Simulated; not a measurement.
# DyAu, a composed functional: a self-consistent calculation at fixed positions

Program: an electronic-structure code (development build), plane waves with its own PAW datasets. The cell is a known structure type with other elements put in, then strained and with its atoms displaced. It was generated, and needn't be a real material.

## Input

Lengths are in Å, energies in eV and positions fractional. Keys for the starting density, mixing and convergence are left out.

```yaml
crystal:
  lattice:
    - [3.849499, -0.006557, -0.003813]
    - [-0.006557, 3.725343, -0.039683]
    - [-0.003813, -0.039683, 3.718605]
  atoms:
    - { symbol: Dy, position: [0.528315, 0.548024, 0.457336] }
    - { symbol: Au, position: [0.909323, 0.966083, 0.912687] }
kpoints:
  mp_grid: { grid: [5, 5, 5], shift: [0.0, 0.0, 0.0] }
magnetization:
  spin_polarized: false
scf:
  occupations: { method: cold, width: 0.0864 }
  lower_state_search: "off"
hamiltonian:
  pseudopotentials: { kind: paw }
  xc:
    exchange: { pbe: { weight: 1.0, kappa: 1.007, mu: 0.1425 } }
    correlation: pbe
basis:
  ecutwfc: 420
```

## Result

- Free energy: -23533.4736 eV per cell, -11766.7368 eV per atom (its zero depends on the PAW datasets)
- Energy extrapolated to zero smearing: -23533.4570 eV per cell
- Valence electrons: 39
- k-points at the start of the run: 63
- Spin: not polarised

Electrons near each atom are the smooth valence density's integral over a sphere (radii in Å: Dy 1.40, Au 1.40). The spheres may overlap, only waves up to 11 Å⁻¹ are summed, and the values aren't ionic charges.

| Atom | Electrons |
|---|---|
| Dy 1 | 17.88 |
| Au 2 | 17.84 |

Long-wave Fourier components of the smooth valence density, as its integral over the cell times exp(-iG·r), in electrons:

| h k l | d, Å | Re | Im |
|---|---|---|---|
| 1 0 0 | 3.849 | -2.65 | 10.2 |
| 0 1 0 | 3.725 | -0.32 | 7.25 |
| 0 0 1 | 3.718 | -2.17 | 3.39 |
| 1 -1 0 | 2.682 | 21.4 | 5.09 |
| 1 0 -1 | 2.677 | 20.9 | -4.79 |
| 1 1 0 | 2.672 | 17.6 | 2.01 |
| 1 0 1 | 2.671 | 16.1 | 10.4 |
| 0 1 -1 | 2.660 | 19.5 | -9.66 |
| 0 1 1 | 2.604 | 18.7 | 6.62 |
| 1 -1 1 | 2.189 | -4.02 | 2.62 |
| 1 1 -1 | 2.187 | 0.68 | 8.49 |
| 1 -1 -1 | 2.161 | -1.74 | -0.14 |
| 1 1 1 | 2.153 | -7.51 | 9.61 |
| 2 0 0 | 1.925 | 10.5 | 3.09 |

This state isn't known to be the ground state.
